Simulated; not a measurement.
# SeCd, PBE: a self-consistent calculation at fixed positions

Program: an electronic-structure code (development build), plane waves with its own PAW datasets. The cell is a known structure type with other elements put in, at an estimated volume. It was generated, and needn't be a real material.

## Input

Lengths are in Å, energies in eV and positions fractional. Keys for the starting density, mixing and convergence are left out.

```yaml
crystal:
  lattice:
    - [0.0, 2.979625, 2.979625]
    - [2.979625, 0.0, 2.979625]
    - [2.979625, 2.979625, 0.0]
  atoms:
    - { symbol: Se, position: [0.25, 0.25, 0.25] }
    - { symbol: Cd, position: [0.0, 0.0, 0.0] }
kpoints:
  mp_grid: { grid: [5, 5, 5], shift: [0.0, 0.0, 0.0] }
magnetization:
  spin_polarized: false
scf:
  occupations: { method: fermi_dirac }
  lower_state_search: "off"
hamiltonian:
  pseudopotentials: { kind: paw }
  xc: pbe
basis:
  ecutwfc: 420
```

## Result

- Free energy: -13724.6557 eV per cell, -6862.3279 eV per atom (its zero depends on the PAW datasets)
- Energy extrapolated to zero smearing: -13724.6553 eV per cell
- Valence electrons: 36
- k-points at the start of the run: 10
- Spin: not polarised

Electrons near each atom are the smooth valence density's integral over a sphere (radii in Å: Se 1.40, Cd 1.40). The spheres may overlap, only waves up to 11 Å⁻¹ are summed, and the values aren't ionic charges.

| Atom | Electrons |
|---|---|
| Se 1 | 15.22 |
| Cd 2 | 18.87 |

Long-wave Fourier components of the smooth valence density, as its integral over the cell times exp(-iG·r), in electrons:

| h k l | d, Å | Re | Im |
|---|---|---|---|
| 0 0 1 | 3.441 | 14.6 | -11.9 |
| 0 1 0 | 3.441 | 14.6 | -11.9 |
| 1 0 0 | 3.441 | 14.6 | -11.9 |
| 1 1 1 | 3.441 | 14.6 | 11.9 |
| 0 1 1 | 2.980 | 2.54 | 0.00 |
| 1 0 1 | 2.980 | 2.54 | 0.00 |
| 1 1 0 | 2.980 | 2.54 | 0.00 |
| 0 1 -1 | 2.107 | 18.0 | 0.00 |
| 1 0 -1 | 2.107 | 18.0 | 0.00 |
| 1 1 2 | 2.107 | 18.0 | 0.00 |
| 1 2 1 | 2.107 | 18.0 | 0.00 |
| 1 -1 0 | 2.107 | 18.0 | 0.00 |
| 2 1 1 | 2.107 | 18.0 | 0.00 |
| 0 1 2 | 1.797 | 7.99 | 6.91 |

This state isn't known to be the ground state.
